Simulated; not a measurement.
# SnSb, a composed functional: a self-consistent calculation at fixed positions

Program: an electronic-structure code (development build), plane waves with its own PAW datasets. The cell is strained, with displaced atoms. It was generated, and needn't be a real material.

## Input

Lengths are in Å, energies in eV and positions fractional. Keys for the starting density, mixing and convergence are left out.

```yaml
crystal:
  lattice:
    - [3.448632, -0.06486, -0.019256]
    - [-0.06486, 3.497927, -0.047284]
    - [-0.019256, -0.047284, 3.460561]
  atoms:
    - { symbol: Sn, position: [0.520761, 0.515607, 0.500657] }
    - { symbol: Sb, position: [0.017407, 0.941407, 0.99598] }
kpoints:
  mp_grid: { grid: [3, 3, 3], shift: [0, 0, 0] }
magnetization:
  spin_polarized: false
scf:
  occupations: { method: fermi_dirac }
hamiltonian:
  pseudopotentials: { kind: paw }
  xc: { preset: r2scan0, exx: 0.077 }
basis:
  ecutwfc: 500
```

## Result

The hybrid ran on the mesh above. Its free energy and density were then corrected to a 5×5×5 mesh, by adding the change that an r2SCAN run showed between the two meshes.

- Free energy: -12536.1450 eV per cell, -6268.0725 eV per atom (its zero depends on the PAW datasets)
- Valence electrons: 29
- k-points at the start of the run: 14
- Spin: not polarised

Electrons near each atom are the smooth valence density's integral over a sphere (radii in Å: Sn 1.40, Sb 1.40). The spheres may overlap, only waves up to 11 Å⁻¹ are summed, and the values aren't ionic charges.

| Atom | Electrons |
|---|---|
| Sn 1 | 12.41 |
| Sb 2 | 13.29 |

Long-wave Fourier components of the smooth valence density, as its integral over the cell times exp(-iG·r), in electrons:

| h k l | d, Å | Re | Im |
|---|---|---|---|
| 0 1 0 | 3.495 | 0.16 | 4.48 |
| 0 0 1 | 3.459 | 0.78 | 0.29 |
| 1 0 0 | 3.447 | 0.81 | 0.10 |
| 1 -1 0 | 2.502 | 13.5 | -3.67 |
| 0 1 -1 | 2.493 | 13.8 | 1.87 |
| 1 0 -1 | 2.456 | 13.9 | -1.83 |
| 1 0 1 | 2.427 | 13.8 | -1.50 |
| 0 1 1 | 2.426 | 13.3 | 2.12 |
| 1 1 0 | 2.409 | 13.3 | 0.36 |
| 1 -1 1 | 2.038 | 0.02 | -2.41 |
| 1 -1 -1 | 2.017 | -0.11 | -2.68 |
| 1 1 -1 | 2.003 | 0.59 | 2.51 |
| 1 1 1 | 1.952 | 0.52 | 2.73 |
| 0 2 0 | 1.748 | 7.74 | 2.43 |

This state isn't known to be the ground state.
